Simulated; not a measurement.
# Ta2Al2O8, PBE: a self-consistent calculation at fixed positions

Program: an electronic-structure code (development build), plane waves with its own PAW datasets. The cell is strained, with displaced atoms. It was generated, and needn't be a real material.

## Input

Lengths are in Å, energies in eV and positions fractional. Keys for the starting density, mixing and convergence are left out.

```yaml
crystal:
  lattice:
    - [0.007758, 3.944438, 0.026066]
    - [6.195074, -1.959753, 0.039568]
    - [1.954322, -0.038363, -6.241871]
  atoms:
    - { symbol: Ta, position: [0.087158, 0.220219, 0.778812] }
    - { symbol: Ta, position: [0.91291, 0.788682, 0.230658] }
    - { symbol: Al, position: [0.212473, 0.403712, 0.178539] }
    - { symbol: Al, position: [0.81933, 0.613332, 0.820126] }
    - { symbol: O, position: [0.14893, 0.27219, 0.489637] }
    - { symbol: O, position: [0.876365, 0.725282, 0.522153] }
    - { symbol: O, position: [0.25462, 0.52573, 0.850365] }
    - { symbol: O, position: [0.767037, 0.48293, 0.137566] }
    - { symbol: O, position: [0.048539, 0.119822, 0.155118] }
    - { symbol: O, position: [0.948801, 0.892906, 0.854087] }
    - { symbol: O, position: [0.643049, 0.300177, 0.802229] }
    - { symbol: O, position: [0.381463, 0.73833, 0.183927] }
kpoints:
  mp_grid: { grid: [5, 3, 3], shift: [0.5, 0.0, 0.5] }
magnetization:
  spin_polarized: false
scf:
  occupations: { method: fermi_dirac }
  lower_state_search: "off"
hamiltonian:
  pseudopotentials: { kind: paw }
  xc: pbe
basis:
  ecutwfc: 420
```

## Result

- Free energy: -25493.5265 eV per cell, -2124.4605 eV per atom (its zero depends on the PAW datasets)
- Energy extrapolated to zero smearing: -25493.5265 eV per cell
- Valence electrons: 80
- k-points at the start of the run: 23
- Spin: not polarised

Electrons near each atom are the smooth valence density's integral over a sphere (radii in Å: Ta 1.40, Al 1.40, O 0.95). The spheres may overlap, only waves up to 11 Å⁻¹ are summed, and the values aren't ionic charges.

| Atom | Electrons |
|---|---|
| Ta 1 | 11.78 |
| Ta 2 | 11.70 |
| Al 3 | 3.10 |
| Al 4 | 3.44 |
| O 5 | 5.76 |
| O 6 | 5.78 |
| O 7 | 5.80 |
| O 8 | 5.78 |
| O 9 | 5.79 |
| O 10 | 5.81 |
| O 11 | 5.79 |
| O 12 | 5.77 |

Long-wave Fourier components of the smooth valence density, as its integral over the cell times exp(-iG·r), in electrons:

| h k l | d, Å | Re | Im |
|---|---|---|---|
| 0 0 1 | 6.258 | 11.3 | 0.63 |
| 0 1 0 | 5.931 | -4.88 | 0.21 |
| 0 1 1 | 5.110 | 17.4 | -1.75 |
| 0 1 -1 | 3.790 | -17.1 | 1.98 |
| 1 0 0 | 3.751 | 23.8 | 0.02 |
| 1 -1 0 | 3.734 | 19.5 | -0.04 |
| 1 -1 -1 | 3.365 | 3.07 | 0.72 |
| 1 0 1 | 3.336 | 3.20 | 0.65 |
| 0 1 2 | 3.174 | 2.10 | 0.44 |
| 0 0 2 | 3.129 | -15.9 | -0.49 |
| 1 0 -1 | 3.111 | -5.07 | 0.51 |
| 1 -1 1 | 3.069 | -7.66 | 1.24 |
| 0 2 1 | 3.044 | 7.95 | 1.27 |
| 0 2 0 | 2.966 | -18.0 | 1.90 |

This state isn't known to be the ground state.
